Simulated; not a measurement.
# Cs2F6Ni, r2SCAN: a self-consistent calculation at fixed positions

Program: an electronic-structure code (development build), plane waves with its own PAW datasets. The cell is a known structure type with other elements put in, at an estimated volume. It was generated, and needn't be a real material.

## Input

Lengths are in Å, energies in eV and positions fractional. Keys for the starting density, mixing and convergence are left out.

```yaml
crystal:
  lattice:
    - [0.0, 4.398793, 4.398793]
    - [4.398793, 0.0, 4.398793]
    - [4.398793, 4.398793, 0.0]
  atoms:
    - { symbol: Cs, position: [0.25, 0.25, 0.25] }
    - { symbol: Cs, position: [0.75, 0.75, 0.75] }
    - { symbol: F, position: [0.805, 0.195, 0.195] }
    - { symbol: F, position: [0.195, 0.805, 0.195] }
    - { symbol: F, position: [0.195, 0.805, 0.805] }
    - { symbol: F, position: [0.805, 0.195, 0.805] }
    - { symbol: F, position: [0.195, 0.195, 0.805] }
    - { symbol: F, position: [0.805, 0.805, 0.195] }
    - { symbol: Ni, position: [0.0, 0.0, 0.0] }
kpoints:
  mp_grid: { grid: [4, 4, 4], shift: [0.0, 0.0, 0.0] }
magnetization:
  spin_polarized: false
scf:
  occupations: { method: gaussian, width: 0.0338 }
  lower_state_search: "off"
hamiltonian:
  pseudopotentials: { kind: paw }
  xc: r2scan
basis:
  ecutwfc: 500
```

## Result

- Free energy: -22080.4752 eV per cell, -2453.3861 eV per atom (its zero depends on the PAW datasets)
- Energy extrapolated to zero smearing: -22080.4752 eV per cell
- Valence electrons: 78
- k-points at the start of the run: 8
- Spin: not polarised

Electrons near each atom are the smooth valence density's integral over a sphere (radii in Å: Cs 1.40, F 0.96, Ni 1.38). The spheres may overlap, only waves up to 11 Å⁻¹ are summed, and the values aren't ionic charges.

| Atom | Electrons |
|---|---|
| Cs 1 | 6.69 |
| Cs 2 | 6.69 |
| F 3 | 6.77 |
| F 4 | 6.77 |
| F 5 | 6.77 |
| F 6 | 6.77 |
| F 7 | 6.77 |
| F 8 | 6.77 |
| Ni 9 | 21.08 |

Long-wave Fourier components of the smooth valence density, as its integral over the cell times exp(-iG·r), in electrons:

| h k l | d, Å | Re | Im |
|---|---|---|---|
| 0 0 1 | 5.079 | 29.0 | 0.00 |
| 0 1 0 | 5.079 | 29.0 | 0.00 |
| 1 0 0 | 5.079 | 29.0 | 0.00 |
| 1 1 1 | 5.079 | 29.0 | 0.00 |
| 0 1 1 | 4.399 | 20.3 | 0.00 |
| 1 0 1 | 4.399 | 20.3 | 0.00 |
| 1 1 0 | 4.399 | 20.3 | 0.00 |
| 0 1 -1 | 3.110 | 13.8 | 0.00 |
| 1 0 -1 | 3.110 | 13.8 | 0.00 |
| 1 1 2 | 3.110 | 13.8 | 0.00 |
| 1 2 1 | 3.110 | 13.8 | 0.00 |
| 1 -1 0 | 3.110 | 13.8 | 0.00 |
| 2 1 1 | 3.110 | 13.8 | 0.00 |
| 0 1 2 | 2.653 | 10.5 | 0.00 |

This state isn't known to be the ground state.
